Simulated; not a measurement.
# Pt2Pd2As2S4, revPBE: a self-consistent calculation at fixed positions

Program: an electronic-structure code (development build), plane waves with its own PAW datasets. The cell is a known structure type with other elements put in, at an estimated volume. It was generated, and needn't be a real material.

## Input

Lengths are in Å, energies in eV and positions fractional. Keys for the starting density, mixing and convergence are left out.

```yaml
crystal:
  lattice:
    - [-5.956147, 0.0, 0.0]
    - [0.0, 0.0, 3.822845]
    - [0.0, 8.079271, 1.911422]
  atoms:
    - { symbol: Pt, position: [0.75, 0.873, 0.36] }
    - { symbol: Pt, position: [0.25, 0.233, 0.64] }
    - { symbol: Pd, position: [0.751, 0.598, 0.908] }
    - { symbol: Pd, position: [0.251, 0.506, 0.092] }
    - { symbol: As, position: [0.133, 0.822, 0.46] }
    - { symbol: As, position: [0.633, 0.282, 0.54] }
    - { symbol: S, position: [0.35, 0.634, 0.832] }
    - { symbol: S, position: [0.85, 0.466, 0.168] }
    - { symbol: S, position: [0.35, 0.934, 0.232] }
    - { symbol: S, position: [0.85, 0.166, 0.768] }
kpoints:
  mp_grid: { grid: [3, 5, 3], shift: [0.0, 0.0, 0.0] }
magnetization:
  spin_polarized: false
scf:
  occupations: { method: gaussian, width: 0.2711 }
  lower_state_search: "off"
hamiltonian:
  pseudopotentials: { kind: paw }
  xc: revpbe
basis:
  ecutwfc: 420
```

## Result

- Free energy: -52363.4126 eV per cell, -5236.3413 eV per atom (its zero depends on the PAW datasets)
- Energy extrapolated to zero smearing: -52363.2986 eV per cell
- Valence electrons: 126
- k-points at the start of the run: 23
- Spin: not polarised

Electrons near each atom are the smooth valence density's integral over a sphere (radii in Å: Pt 1.40, Pd 1.40, As 1.40, S 1.32). The spheres may overlap, only waves up to 11 Å⁻¹ are summed, and the values aren't ionic charges.

| Atom | Electrons |
|---|---|
| Pt 1 | 17.10 |
| Pt 2 | 17.10 |
| Pd 3 | 17.60 |
| Pd 4 | 17.60 |
| As 5 | 14.31 |
| As 6 | 14.31 |
| S 7 | 5.50 |
| S 8 | 5.50 |
| S 9 | 5.56 |
| S 10 | 5.56 |

Long-wave Fourier components of the smooth valence density, as its integral over the cell times exp(-iG·r), in electrons:

| h k l | d, Å | Re | Im |
|---|---|---|---|
| 0 0 1 | 8.079 | -13.7 | 0.00 |
| 1 0 1 | 4.794 | 0.62 | -3.47 |
| 1 0 -1 | 4.794 | -0.62 | 3.47 |
| 0 0 2 | 4.040 | 15.7 | 0.00 |
| 0 1 0 | 3.720 | -12.2 | 4.06 |
| 0 1 1 | 3.720 | -12.2 | 4.06 |
| 1 0 2 | 3.343 | -35.6 | 4.82 |
| 1 0 -2 | 3.343 | 35.6 | -4.82 |
| 1 1 0 | 3.155 | -3.28 | 11.8 |
| 1 1 1 | 3.155 | 3.28 | -11.8 |
| 1 -1 0 | 3.155 | 9.76 | -6.99 |
| 1 -1 -1 | 3.155 | -9.76 | 6.99 |
| 0 1 2 | 3.117 | -45.2 | 15.4 |
| 0 1 -1 | 3.117 | -45.2 | 15.4 |

This state isn't known to be the ground state.
